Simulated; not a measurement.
# Mo4Se8Ga, PBEsol: a self-consistent calculation at fixed positions

Program: an electronic-structure code (development build), plane waves with its own PAW datasets. The cell matches entry 4003975 of the Crystallography Open Database, at 1.024 times its volume per atom.

## Input

Lengths are in Å, energies in eV and positions fractional. Keys for the starting density, mixing and convergence are left out.

```yaml
crystal:
  lattice:
    - [-3.63798823, 3.60703336, 5.12327758]
    - [3.63798823, -3.60703336, 5.12327758]
    - [3.63798823, 3.60703336, -5.12327758]
  atoms:
    - { symbol: Mo, position: [0.699, 0.893, 0.806] }
    - { symbol: Mo, position: [0.087, 0.893, 0.194] }
    - { symbol: Mo, position: [0.098, 0.888, 0.79] }
    - { symbol: Mo, position: [0.098, 0.308, 0.21] }
    - { symbol: Se, position: [0.4036, 0.14, 0.2636] }
    - { symbol: Se, position: [0.8764, 0.14, 0.7364] }
    - { symbol: Se, position: [0.863, 0.144, 0.281] }
    - { symbol: Se, position: [0.863, 0.582, 0.719] }
    - { symbol: Se, position: [0.9174, 0.637, 0.2804] }
    - { symbol: Se, position: [0.3566, 0.637, 0.7196] }
    - { symbol: Se, position: [0.369, 0.646, 0.277] }
    - { symbol: Se, position: [0.369, 0.092, 0.723] }
    - { symbol: Ga, position: [0.5, 0.5, 0.0] }
kpoints:
  mp_grid: { grid: [3, 3, 4], shift: [0.5, 0.5, 0.5] }
magnetization:
  spin_polarized: true
scf:
  occupations: { method: fermi_dirac }
hamiltonian:
  pseudopotentials: { kind: paw }
  xc: pbesol
basis:
  ecutwfc: 420
```

## Result

- Free energy: -66734.5239 eV per cell, -5133.4249 eV per atom (its zero depends on the PAW datasets)
- Energy extrapolated to zero smearing: -66734.4239 eV per cell
- Valence electrons: 197
- k-points at the start of the run: 18
- Spin: collinear, with every site's spin moment under 0.01 μB

Electrons near each atom are the smooth valence density's integral over a sphere (radii in Å: Mo 1.40, Se 1.40, Ga 1.40). The spheres may overlap, only waves up to 11 Å⁻¹ are summed, and the values aren't ionic charges.

| Atom | Electrons |
|---|---|
| Mo 1 | 12.73 |
| Mo 2 | 12.73 |
| Mo 3 | 12.78 |
| Mo 4 | 12.78 |
| Se 5 | 15.15 |
| Se 6 | 15.15 |
| Se 7 | 15.20 |
| Se 8 | 15.20 |
| Se 9 | 15.12 |
| Se 10 | 15.12 |
| Se 11 | 15.04 |
| Se 12 | 15.04 |
| Ga 13 | 12.14 |

Long-wave Fourier components of the smooth valence density, as its integral over the cell times exp(-iG·r), in electrons:

| h k l | d, Å | Re | Im |
|---|---|---|---|
| 0 1 0 | 5.933 | 11.0 | 10.3 |
| 1 0 -1 | 5.933 | 11.0 | 10.3 |
| 0 1 -1 | 5.899 | 15.3 | -10.0 |
| 1 0 0 | 5.899 | 15.3 | -10.0 |
| 1 1 -1 | 5.123 | 8.17 | 1.12 |
| 0 0 1 | 5.123 | 6.93 | 0.00 |
| 1 -1 0 | 5.123 | 6.93 | 0.00 |
| 1 -1 -1 | 3.638 | 15.3 | 0.00 |
| 0 2 -1 | 3.623 | 14.8 | -0.26 |
| 1 1 0 | 3.623 | 14.8 | -0.26 |
| 1 1 -2 | 3.623 | 14.8 | -0.26 |
| 2 0 -1 | 3.623 | 14.8 | -0.26 |
| 1 -1 1 | 3.607 | 16.3 | 0.00 |
| 0 1 1 | 3.096 | -13.8 | 9.51 |

This state isn't known to be the ground state.
